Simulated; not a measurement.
# Ge4Tb2, r2SCAN +U: a self-consistent calculation at fixed positions

Program: an electronic-structure code (development build), plane waves with its own PAW datasets. The cell is a known structure type with other elements put in, at an estimated volume. It was generated, and needn't be a real material.

## Input

Lengths are in Å, energies in eV and positions fractional. Keys for the starting density, mixing and convergence are left out.

```yaml
crystal:
  lattice:
    - [0.0, 4.55948363, 0.0]
    - [4.55948363, 0.0, 0.0]
    - [2.27974181, 2.27974181, -7.04478012]
  atoms:
    - { symbol: Ge, position: [0.41678, 0.41678, 0.16644] }
    - { symbol: Ge, position: [0.16678, 0.66678, 0.66644] }
    - { symbol: Ge, position: [0.33322, 0.83322, 0.33356] }
    - { symbol: Ge, position: [0.58322, 0.58322, 0.83356] }
    - { symbol: Tb, position: [0.0, 0.0, 0.0], spin: 6.0 }
    - { symbol: Tb, position: [0.75, 0.25, 0.5], spin: -6.0 }
kpoints:
  mp_grid: { grid: [4, 4, 3], shift: [0.0, 0.0, 0.0] }
magnetization:
  spin_polarized: true
scf:
  occupations: { method: fermi_dirac }
hamiltonian:
  pseudopotentials: { kind: paw }
  xc: r2scan
  hubbard:
    projectors: all-electron-ortho-atomic
    sites: [{ species: Tb, l: f, u_eff: 2.79 }]
basis:
  ecutwfc: 500
```

## Result

- Free energy: -37127.5662 eV per cell, -6187.9277 eV per atom (its zero depends on the PAW datasets)
- Energy extrapolated to zero smearing: -37127.4984 eV per cell
- Valence electrons: 94
- k-points at the start of the run: 17
- Spin: collinear
- Total spin moment of the cell: about 0.0 μB

Electrons near each atom are the smooth valence density's integral over a sphere (radii in Å: Ge 1.40, Tb 1.40). The spheres may overlap, only waves up to 11 Å⁻¹ are summed, and the values aren't ionic charges. The spin moments are the program's own, from other spheres that don't overlap.

| Atom | Electrons | Spin moment, μB |
|---|---|---|
| Ge 1 | 13.07 | -0.01 |
| Ge 2 | 13.07 | 0.01 |
| Ge 3 | 13.07 | 0.01 |
| Ge 4 | 13.07 | -0.01 |
| Tb 5 | 16.51 | 6.09 |
| Tb 6 | 16.51 | -6.09 |

Long-wave Fourier components of the smooth valence density, as the integral over the cell of the density times exp(-iG·r), in electrons:

| h k l | d, Å | Re | Im |
|---|---|---|---|
| 0 1 0 | 4.338 | -5.57 | 5.57 |
| 1 0 0 | 4.338 | -5.57 | -5.57 |
| 0 1 1 | 4.338 | -5.56 | -5.56 |
| 1 0 1 | 4.338 | -5.56 | 5.56 |
| 0 0 2 | 3.522 | 4.40 | 0.00 |
| 0 1 -1 | 3.271 | 12.1 | 12.1 |
| 1 0 -1 | 3.271 | 12.1 | -12.1 |
| 0 1 2 | 3.271 | 12.1 | -12.1 |
| 1 0 2 | 3.271 | 12.1 | 12.1 |
| 1 1 0 | 2.932 | 41.6 | 0.00 |
| 1 1 2 | 2.932 | 41.6 | 0.00 |
| 1 -1 1 | 2.932 | 41.6 | 0.00 |
| 1 -1 -1 | 2.932 | 41.6 | 0.00 |
| 0 1 -2 | 2.397 | 23.9 | -23.9 |

This state isn't known to be the ground state. An open f shell has many self-consistent states, and a run often ends in a higher one.
